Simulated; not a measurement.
# Li8In8S16, PBE: a self-consistent calculation at fixed positions

Program: an electronic-structure code (development build), plane waves with its own PAW datasets. The cell is disordered. It was generated, and needn't be a real material.

## Input

Lengths are in Å, energies in eV and positions fractional. Keys for the starting density, mixing and convergence are left out.

```yaml
crystal:
  lattice:
    - [8.889075, -1.821927, 0.790479]
    - [-1.041887, 9.613465, 0.328593]
    - [-0.59348, -1.175623, 9.371901]
  atoms:
    - { symbol: Li, position: [0.546511, 0.757538, 0.859191] }
    - { symbol: Li, position: [0.874214, 0.906733, 0.397858] }
    - { symbol: Li, position: [0.530751, 0.784133, 0.338675] }
    - { symbol: Li, position: [0.196361, 0.904815, 0.745673] }
    - { symbol: Li, position: [0.490027, 0.012339, 0.567268] }
    - { symbol: Li, position: [0.717576, 0.433735, 0.62361] }
    - { symbol: Li, position: [0.886631, 0.364413, 0.927304] }
    - { symbol: Li, position: [0.69188, 0.050327, 0.020523] }
    - { symbol: In, position: [0.530112, 0.471734, 0.177648] }
    - { symbol: In, position: [0.186448, 0.621581, 0.88783] }
    - { symbol: In, position: [0.962193, 0.301214, 0.462618] }
    - { symbol: In, position: [0.366931, 0.594836, 0.587631] }
    - { symbol: In, position: [0.22475, 0.924137, 0.345688] }
    - { symbol: In, position: [0.217465, 0.56796, 0.232275] }
    - { symbol: In, position: [0.041486, 0.648529, 0.521484] }
    - { symbol: In, position: [0.308444, 0.269732, 0.437435] }
    - { symbol: S, position: [0.310522, 0.218659, 0.772237] }
    - { symbol: S, position: [0.464649, 0.151644, 0.192836] }
    - { symbol: S, position: [0.926412, 0.647939, 0.225012] }
    - { symbol: S, position: [0.757898, 0.799407, 0.113549] }
    - { symbol: S, position: [0.997265, 0.072012, 0.905007] }
    - { symbol: S, position: [0.055562, 0.091318, 0.620514] }
    - { symbol: S, position: [0.595247, 0.204594, 0.813845] }
    - { symbol: S, position: [0.792181, 0.355454, 0.222025] }
    - { symbol: S, position: [0.058048, 0.850523, 0.027705] }
    - { symbol: S, position: [0.759564, 0.020087, 0.720299] }
    - { symbol: S, position: [0.132575, 0.127229, 0.174273] }
    - { symbol: S, position: [0.782227, 0.747638, 0.648975] }
    - { symbol: S, position: [0.367021, 0.881736, 0.061477] }
    - { symbol: S, position: [0.182942, 0.340173, 0.993826] }
    - { symbol: S, position: [0.772685, 0.607566, 0.890112] }
    - { symbol: S, position: [0.69263, 0.087957, 0.324743] }
kpoints:
  mp_grid: { grid: [2, 2, 2], shift: [0.5, 0.0, 0.5] }
magnetization:
  spin_polarized: false
scf:
  occupations: { method: gaussian, width: 0.0992 }
  lower_state_search: "off"
hamiltonian:
  pseudopotentials: { kind: paw }
  xc: pbe
basis:
  ecutwfc: 420
```

## Result

- Free energy: -60851.3082 eV per cell, -1901.6034 eV per atom (its zero depends on the PAW datasets)
- Energy extrapolated to zero smearing: -60851.2475 eV per cell
- Valence electrons: 224
- k-points at the start of the run: 4
- Spin: not polarised

Electrons near each atom are the smooth valence density's integral over a sphere (radii in Å: Li 1.40, In 1.40, S 1.32). The spheres may overlap, only waves up to 11 Å⁻¹ are summed, and the values aren't ionic charges.

| Atom | Electrons |
|---|---|
| Li 1 | 2.35 |
| Li 2 | 2.36 |
| Li 3 | 2.38 |
| Li 4 | 2.34 |
| Li 5 | 2.35 |
| Li 6 | 2.31 |
| Li 7 | 2.34 |
| Li 8 | 2.39 |
| In 9 | 11.23 |
| In 10 | 11.30 |
| In 11 | 11.27 |
| In 12 | 11.30 |
| In 13 | 11.29 |
| In 14 | 11.29 |
| In 15 | 11.32 |
| In 16 | 11.28 |
| S 17 | 4.94 |
| S 18 | 4.99 |
| S 19 | 5.01 |
| S 20 | 5.02 |
| S 21 | 4.95 |
| S 22 | 5.06 |
| S 23 | 5.02 |
| S 24 | 5.02 |
| S 25 | 4.93 |
| S 26 | 4.99 |
| S 27 | 4.98 |
| S 28 | 5.03 |
| S 29 | 5.05 |
| S 30 | 5.01 |
| S 31 | 4.97 |
| S 32 | 5.06 |

Long-wave Fourier components of the smooth valence density, as the integral over the cell of the density times exp(-iG·r), in electrons:

| h k l | d, Å | Re | Im |
|---|---|---|---|
| 0 0 1 | 9.428 | -9.86 | -21.3 |
| 0 1 0 | 9.203 | -12.7 | 3.65 |
| 1 0 0 | 8.683 | 16.4 | -30.6 |
| 1 -1 0 | 7.536 | -2.57 | 0.83 |
| 0 1 -1 | 6.835 | 6.98 | 3.88 |
| 1 0 1 | 6.471 | -17.1 | 13.8 |
| 0 1 1 | 6.362 | -3.50 | 12.6 |
| 1 0 -1 | 6.306 | 1.43 | 4.18 |
| 1 -1 1 | 6.134 | -9.06 | -1.84 |
| 1 -1 -1 | 5.667 | 13.0 | -7.47 |
| 1 1 0 | 5.544 | 6.12 | 16.9 |
| 1 1 -1 | 4.836 | 9.15 | 4.33 |
| 1 1 1 | 4.725 | 0.18 | 0.26 |
| 0 0 2 | 4.714 | 0.10 | 1.27 |

This state isn't known to be the ground state.
